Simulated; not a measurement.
# La2Co2O6, r2SCAN +U: a self-consistent calculation at fixed positions

Program: an electronic-structure code (development build), plane waves with its own PAW datasets. The cell matches entry 4124852 of the Crystallography Open Database, at 0.963 times its volume per atom.

## Input

Lengths are in Å, energies in eV and positions fractional. Keys for the starting density, mixing and convergence are left out.

```yaml
crystal:
  lattice:
    - [3.77197759, 0.0, 0.0]
    - [0.0, 7.54395518, 0.0]
    - [0.0, 0.0, 3.77197759]
  atoms:
    - { symbol: La, position: [0.0, 0.0, 0.0] }
    - { symbol: La, position: [0.0, 0.5, 0.0] }
    - { symbol: Co, position: [0.5, 0.25, 0.5], spin: 3.0 }
    - { symbol: Co, position: [0.5, 0.75, 0.5], spin: 3.0 }
    - { symbol: O, position: [0.5, 0.25, 0.0] }
    - { symbol: O, position: [0.5, 0.75, 0.0] }
    - { symbol: O, position: [0.0, 0.25, 0.5] }
    - { symbol: O, position: [0.0, 0.75, 0.5] }
    - { symbol: O, position: [0.5, 0.0, 0.5] }
    - { symbol: O, position: [0.5, 0.5, 0.5] }
kpoints:
  mp_grid: { grid: [5, 3, 5], shift: [0.5, 0.0, 0.5] }
magnetization:
  spin_polarized: true
scf:
  occupations: { method: fermi_dirac, width: 0.0169 }
hamiltonian:
  pseudopotentials: { kind: paw }
  xc: r2scan
  hubbard:
    projectors: all-electron-ortho-atomic
    sites: [{ species: Co, l: d, u_eff: 3.66 }]
basis:
  ecutwfc: 500
```

## Result

- Free energy: -26210.2386 eV per cell, -2621.0239 eV per atom (its zero depends on the PAW datasets)
- Energy extrapolated to zero smearing: -26210.2386 eV per cell
- Valence electrons: 92
- k-points at the start of the run: 38 (the crystal's symmetry wasn't imposed)
- Spin: collinear, with every site's spin moment under 0.01 μB

Electrons near each atom are the smooth valence density's integral over a sphere (radii in Å: La 1.40, Co 1.39, O 0.95). The spheres may overlap, only waves up to 11 Å⁻¹ are summed, and the values aren't ionic charges.

| Atom | Electrons |
|---|---|
| La 1 | 8.14 |
| La 2 | 8.14 |
| Co 3 | 18.08 |
| Co 4 | 18.08 |
| O 5 | 5.79 |
| O 6 | 5.79 |
| O 7 | 5.79 |
| O 8 | 5.79 |
| O 9 | 5.79 |
| O 10 | 5.79 |

Long-wave Fourier components of the smooth valence density, as its integral over the cell times exp(-iG·r), in electrons:

| h k l | d, Å | Re | Im |
|---|---|---|---|
| 0 0 1 | 3.772 | -26.4 | 0.00 |
| 0 2 0 | 3.772 | -26.4 | 0.00 |
| 1 0 0 | 3.772 | -26.4 | 0.00 |
| 0 2 1 | 2.667 | 21.3 | 0.00 |
| 0 2 -1 | 2.667 | 21.3 | 0.00 |
| 1 0 1 | 2.667 | 21.3 | 0.00 |
| 1 0 -1 | 2.667 | 21.3 | 0.00 |
| 1 2 0 | 2.667 | 21.3 | 0.00 |
| 1 -2 0 | 2.667 | 21.3 | 0.00 |
| 1 2 1 | 2.178 | 3.91 | 0.00 |
| 1 2 -1 | 2.178 | 3.91 | 0.00 |
| 1 -2 1 | 2.178 | 3.91 | 0.00 |
| 1 -2 -1 | 2.178 | 3.91 | 0.00 |
| 0 0 2 | 1.886 | 36.9 | 0.00 |

This state isn't known to be the ground state.
